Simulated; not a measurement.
# Tb2O8P2, PBE: a self-consistent calculation at fixed positions

Program: an electronic-structure code (development build), plane waves with its own PAW datasets. The cell is a crystal's, with a point defect. It was generated, and needn't be a real material.

## Input

Lengths are in Å, energies in eV and positions fractional. Keys for the starting density, mixing and convergence are left out.

```yaml
crystal:
  lattice:
    - [-3.425621, 3.507676, 3.01224]
    - [3.43274, -3.502673, 3.01466]
    - [3.38792, 3.464971, -3.00652]
  atoms:
    - { symbol: Tb, position: [0.007211, 0.998197, 0.993901] }
    - { symbol: Tb, position: [0.763025, 0.259809, 0.506358] }
    - { symbol: O, position: [0.474335, 0.482644, 0.992353] }
    - { symbol: P, position: [0.268463, 0.76504, 0.516257] }
    - { symbol: P, position: [0.513522, 0.333635, 0.162604] }
    - { symbol: O, position: [0.094778, 0.413266, 0.323285] }
    - { symbol: O, position: [0.169807, 0.332341, 0.809492] }
    - { symbol: O, position: [0.08019, 0.751413, 0.681408] }
    - { symbol: O, position: [0.226207, 0.896388, 0.315512] }
    - { symbol: O, position: [0.648868, 0.489412, 0.836437] }
    - { symbol: O, position: [0.580622, 0.916581, 0.682966] }
    - { symbol: O, position: [0.664964, 0.837725, 0.184745] }
kpoints:
  mp_grid: { grid: [4, 4, 4], shift: [0.5, 0.5, 0.5] }
magnetization:
  spin_polarized: false
scf:
  occupations: { method: fermi_dirac }
  lower_state_search: "off"
hamiltonian:
  pseudopotentials: { kind: paw }
  xc: pbe
basis:
  ecutwfc: 420
```

## Result

- Free energy: -25922.4575 eV per cell, -2160.2048 eV per atom (its zero depends on the PAW datasets)
- Energy extrapolated to zero smearing: -25921.7505 eV per cell
- Valence electrons: 96
- k-points at the start of the run: 32
- Spin: not polarised

Electrons near each atom are the smooth valence density's integral over a sphere (radii in Å: Tb 1.40, O 0.95, P 1.39). The spheres may overlap, only waves up to 11 Å⁻¹ are summed, and the values aren't ionic charges.

| Atom | Electrons |
|---|---|
| Tb 1 | 17.13 |
| Tb 2 | 17.12 |
| O 3 | 6.05 |
| P 4 | 9.46 |
| P 5 | 6.15 |
| O 6 | 5.84 |
| O 7 | 5.71 |
| O 8 | 5.89 |
| O 9 | 5.86 |
| O 10 | 5.64 |
| O 11 | 6.00 |
| O 12 | 5.56 |

Long-wave Fourier components of the smooth valence density, as its integral over the cell times exp(-iG·r), in electrons:

| h k l | d, Å | Re | Im |
|---|---|---|---|
| 1 -1 0 | 4.902 | 1.30 | 1.57 |
| 0 0 1 | 4.849 | 1.50 | 3.40 |
| 1 0 0 | 4.563 | 9.54 | 6.52 |
| 0 1 -1 | 4.556 | 5.75 | 10.0 |
| 0 1 0 | 4.522 | 6.95 | -6.91 |
| 1 0 -1 | 4.511 | 5.99 | -7.86 |
| 1 -1 1 | 3.486 | 41.4 | 0.26 |
| 1 -1 -1 | 3.410 | 37.0 | -2.14 |
| 1 1 -1 | 3.013 | 4.56 | -0.53 |
| 2 -1 0 | 2.770 | 0.53 | -7.68 |
| 1 -2 1 | 2.769 | -2.99 | 2.41 |
| 1 0 1 | 2.753 | 0.16 | -6.67 |
| 0 1 -2 | 2.747 | -1.98 | -4.91 |
| 1 -2 0 | 2.742 | -1.70 | -4.53 |

This state isn't known to be the ground state.
